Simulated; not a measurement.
# Cl10B6, PBE: a self-consistent calculation at fixed positions

Program: an electronic-structure code (development build), plane waves with its own PAW datasets. The cell is a known structure type with other elements put in, then strained and with its atoms displaced. It was generated, and needn't be a real material.

## Input

Lengths are in Å, energies in eV and positions fractional. Keys for the starting density, mixing and convergence are left out.

```yaml
crystal:
  lattice:
    - [0.080666, 6.450716, 0.074601]
    - [6.74858, 0.080666, 0.050509]
    - [3.365409, 3.193003, -6.707466]
  atoms:
    - { symbol: Cl, position: [0.836289, 0.30821, 0.702728] }
    - { symbol: Cl, position: [0.336932, 0.503875, 0.685728] }
    - { symbol: Cl, position: [0.522294, 0.993124, 0.710706] }
    - { symbol: Cl, position: [0.987365, 0.820063, 0.700086] }
    - { symbol: Cl, position: [0.646291, 0.51177, 0.339119] }
    - { symbol: Cl, position: [0.146155, 0.688773, 0.278128] }
    - { symbol: Cl, position: [0.051579, 0.20856, 0.27333] }
    - { symbol: Cl, position: [0.572652, 0.058615, 0.27325] }
    - { symbol: Cl, position: [0.036061, 0.992245, 0.958402] }
    - { symbol: Cl, position: [0.495316, 0.508201, 0.044828] }
    - { symbol: B, position: [0.268174, 0.282853, 0.501251] }
    - { symbol: B, position: [0.771568, 0.744074, 0.511263] }
    - { symbol: B, position: [0.118723, 0.608727, 0.039738] }
    - { symbol: B, position: [0.63064, 0.869616, 0.000806] }
    - { symbol: B, position: [0.853287, 0.416301, 0.997777] }
    - { symbol: B, position: [0.349577, 0.159502, 0.013148] }
kpoints:
  mp_grid: { grid: [3, 3, 3], shift: [0.5, 0.5, 0.0] }
magnetization:
  spin_polarized: false
scf:
  occupations: { method: fermi_dirac }
  lower_state_search: "off"
hamiltonian:
  pseudopotentials: { kind: paw }
  xc: pbe
basis:
  ecutwfc: 420
```

## Result

- Free energy: -11710.2264 eV per cell, -731.8891 eV per atom (its zero depends on the PAW datasets)
- Energy extrapolated to zero smearing: -11710.0494 eV per cell
- Valence electrons: 88
- k-points at the start of the run: 14
- Spin: not polarised

Electrons near each atom are the smooth valence density's integral over a sphere (radii in Å: Cl 1.28, B 1.15). The spheres may overlap, only waves up to 11 Å⁻¹ are summed, and the values aren't ionic charges.

| Atom | Electrons |
|---|---|
| Cl 1 | 6.03 |
| Cl 2 | 6.03 |
| Cl 3 | 6.04 |
| Cl 4 | 6.05 |
| Cl 5 | 6.07 |
| Cl 6 | 6.09 |
| Cl 7 | 6.08 |
| Cl 8 | 6.03 |
| Cl 9 | 6.06 |
| Cl 10 | 6.12 |
| B 11 | 1.83 |
| B 12 | 1.81 |
| B 13 | 1.95 |
| B 14 | 1.87 |
| B 15 | 1.90 |
| B 16 | 1.87 |

Long-wave Fourier components of the smooth valence density, as its integral over the cell times exp(-iG·r), in electrons:

| h k l | d, Å | Re | Im |
|---|---|---|---|
| 0 0 1 | 6.768 | 2.73 | -0.68 |
| 0 1 0 | 6.073 | -2.09 | -1.05 |
| 0 1 1 | 6.004 | 0.79 | 4.60 |
| 1 0 0 | 5.872 | 0.34 | 0.66 |
| 1 0 1 | 5.772 | -0.55 | -0.76 |
| 1 1 1 | 4.719 | 1.29 | -0.94 |
| 1 -1 0 | 4.606 | 2.02 | -0.24 |
| 1 1 0 | 3.919 | 6.09 | 3.75 |
| 1 1 2 | 3.824 | 6.82 | -4.26 |
| 1 -1 -1 | 3.818 | 4.34 | -0.12 |
| 1 -1 1 | 3.797 | 2.42 | -0.83 |
| 0 1 -1 | 3.776 | 3.88 | -2.91 |
| 1 0 -1 | 3.736 | 2.07 | -3.81 |
| 0 1 2 | 3.726 | -2.68 | 4.60 |

This state isn't known to be the ground state.
